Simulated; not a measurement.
# H2LuB2, PBE with spin-orbit coupling: a self-consistent calculation at fixed positions

Program: an electronic-structure code (development build), plane waves with its own PAW datasets. The cell is a known structure type with other elements put in, at an estimated volume. It was generated, and needn't be a real material.

## Input

Lengths are in Å, energies in eV and positions fractional. Keys for the starting density, mixing and convergence are left out.

```yaml
crystal:
  lattice:
    - [0.0, 3.311983, 0.0]
    - [3.311983, 0.0, 0.0]
    - [1.655991, 1.655991, -4.395784]
  atoms:
    - { symbol: H, position: [0.75, 0.25, 0.5] }
    - { symbol: H, position: [0.25, 0.75, 0.5] }
    - { symbol: Lu, position: [0.0, 0.0, 0.0] }
    - { symbol: B, position: [0.375, 0.375, 0.25] }
    - { symbol: B, position: [0.625, 0.625, 0.75] }
kpoints:
  mp_grid: { grid: [6, 6, 4], shift: [0.0, 0.0, 0.0] }
magnetization:
  noncollinear: true
  spin_orbit: true
scf:
  occupations: { method: cold, width: 0.1873 }
hamiltonian:
  pseudopotentials: { kind: paw_fr }
  xc: pbe
basis:
  ecutwfc: 420
```

## Result

- Free energy: -15088.9118 eV per cell, -3017.7824 eV per atom (its zero depends on the PAW datasets)
- Energy extrapolated to zero smearing: -15088.9150 eV per cell
- Valence electrons: 33
- k-points at the start of the run: 47
- Spin: spinor wavefunctions, with every site's spin moment under 0.01 μB

Electrons near each atom are the smooth valence density's integral over a sphere (radii in Å: H 0.66, Lu 1.40, B 1.15). The spheres may overlap, only waves up to 11 Å⁻¹ are summed, and the values aren't ionic charges.

| Atom | Electrons |
|---|---|
| H 1 | 0.51 |
| H 2 | 0.51 |
| Lu 3 | 23.09 |
| B 4 | 2.50 |
| B 5 | 2.50 |

Long-wave Fourier components of the smooth valence density, as its integral over the cell times exp(-iG·r), in electrons:

| h k l | d, Å | Re | Im |
|---|---|---|---|
| 0 0 1 | 4.396 | 19.0 | 0.00 |
| 0 1 0 | 3.099 | 15.5 | 0.00 |
| 0 1 1 | 3.099 | 15.5 | 0.00 |
| 1 0 0 | 3.099 | 15.5 | 0.00 |
| 1 0 1 | 3.099 | 15.5 | 0.00 |
| 1 1 1 | 2.342 | 14.9 | 0.00 |
| 1 -1 0 | 2.342 | 14.9 | 0.00 |
| 0 0 2 | 2.198 | 13.3 | 0.00 |
| 0 1 -1 | 2.195 | 14.6 | 0.00 |
| 1 0 -1 | 2.195 | 14.6 | 0.00 |
| 0 1 2 | 2.195 | 14.6 | 0.00 |
| 1 0 2 | 2.195 | 14.6 | 0.00 |
| 1 1 0 | 2.067 | 13.8 | 0.00 |
| 1 -1 1 | 2.067 | 13.8 | 0.00 |

This state isn't known to be the ground state.
